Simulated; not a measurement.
# RhGa2Li, a composed functional: a self-consistent calculation at fixed positions

Program: an electronic-structure code (development build), plane waves with its own PAW datasets. The cell is strained, with displaced atoms. It was generated, and needn't be a real material.

## Input

Lengths are in Å, energies in eV and positions fractional. Keys for the starting density, mixing and convergence are left out.

```yaml
crystal:
  lattice:
    - [-0.035806, 2.951708, 2.957562]
    - [3.007968, -0.057482, 2.979239]
    - [2.994127, 2.959544, -0.043641]
  atoms:
    - { symbol: Rh, position: [0.969683, 0.016486, 0.991049], spin: 1.0 }
    - { symbol: Ga, position: [0.246462, 0.246509, 0.239967] }
    - { symbol: Ga, position: [0.729929, 0.782209, 0.722593] }
    - { symbol: Li, position: [0.486616, 0.492719, 0.507602] }
kpoints:
  mp_grid: { grid: [3, 3, 3], shift: [0, 0, 0] }
magnetization:
  spin_polarized: true
scf:
  occupations: { method: fermi_dirac, width: 0.14 }
hamiltonian:
  pseudopotentials: { kind: paw }
  xc:
    exchange: pbe
    correlation: pbe
    exx: { coeff: 0.304, omega: 0.105 }
basis:
  ecutwfc: 420
```

## Result

The hybrid ran on the mesh above. Its free energy and density were then corrected to a 5×5×5 mesh, by adding the change that a PBE run showed between the two meshes.

- Free energy: -14179.7185 eV per cell, -3544.9296 eV per atom (its zero depends on the PAW datasets)
- Valence electrons: 46
- k-points at the start of the run: 14
- Spin: collinear
- Total spin moment of the cell: about 0.5 μB

Electrons near each atom are the smooth valence density's integral over a sphere (radii in Å: Rh 1.40, Ga 1.40, Li 1.40). The spheres may overlap, only waves up to 11 Å⁻¹ are summed, and the values aren't ionic charges. The spin moments are the program's own, from other spheres that don't overlap.

| Atom | Electrons | Spin moment, μB |
|---|---|---|
| Rh 1 | 16.65 | 0.20 |
| Ga 2 | 12.21 | 0.04 |
| Ga 3 | 12.21 | 0.04 |
| Li 4 | 3.26 | 0.01 |

Long-wave Fourier components of the smooth valence density, as its integral over the cell times exp(-iG·r), in electrons:

| h k l | d, Å | Re | Im |
|---|---|---|---|
| 0 1 0 | 3.497 | 12.2 | -1.56 |
| 0 0 1 | 3.476 | 8.92 | 0.65 |
| 1 0 0 | 3.463 | 8.75 | 2.05 |
| 1 1 1 | 3.409 | 9.64 | 1.53 |
| 0 1 1 | 3.019 | -5.44 | -1.03 |
| 1 1 0 | 2.990 | -5.49 | 1.49 |
| 1 0 1 | 2.983 | -5.37 | -0.74 |
| 1 -1 0 | 2.140 | 22.7 | 4.53 |
| 0 1 -1 | 2.135 | 22.8 | -3.99 |
| 1 0 -1 | 2.132 | 23.2 | 0.54 |
| 1 2 1 | 2.116 | 23.1 | 0.64 |
| 1 1 2 | 2.104 | 22.5 | 4.59 |
| 2 1 1 | 2.089 | 22.3 | 5.06 |
| 1 -1 -1 | 1.825 | 5.52 | 1.28 |

This state isn't known to be the ground state.
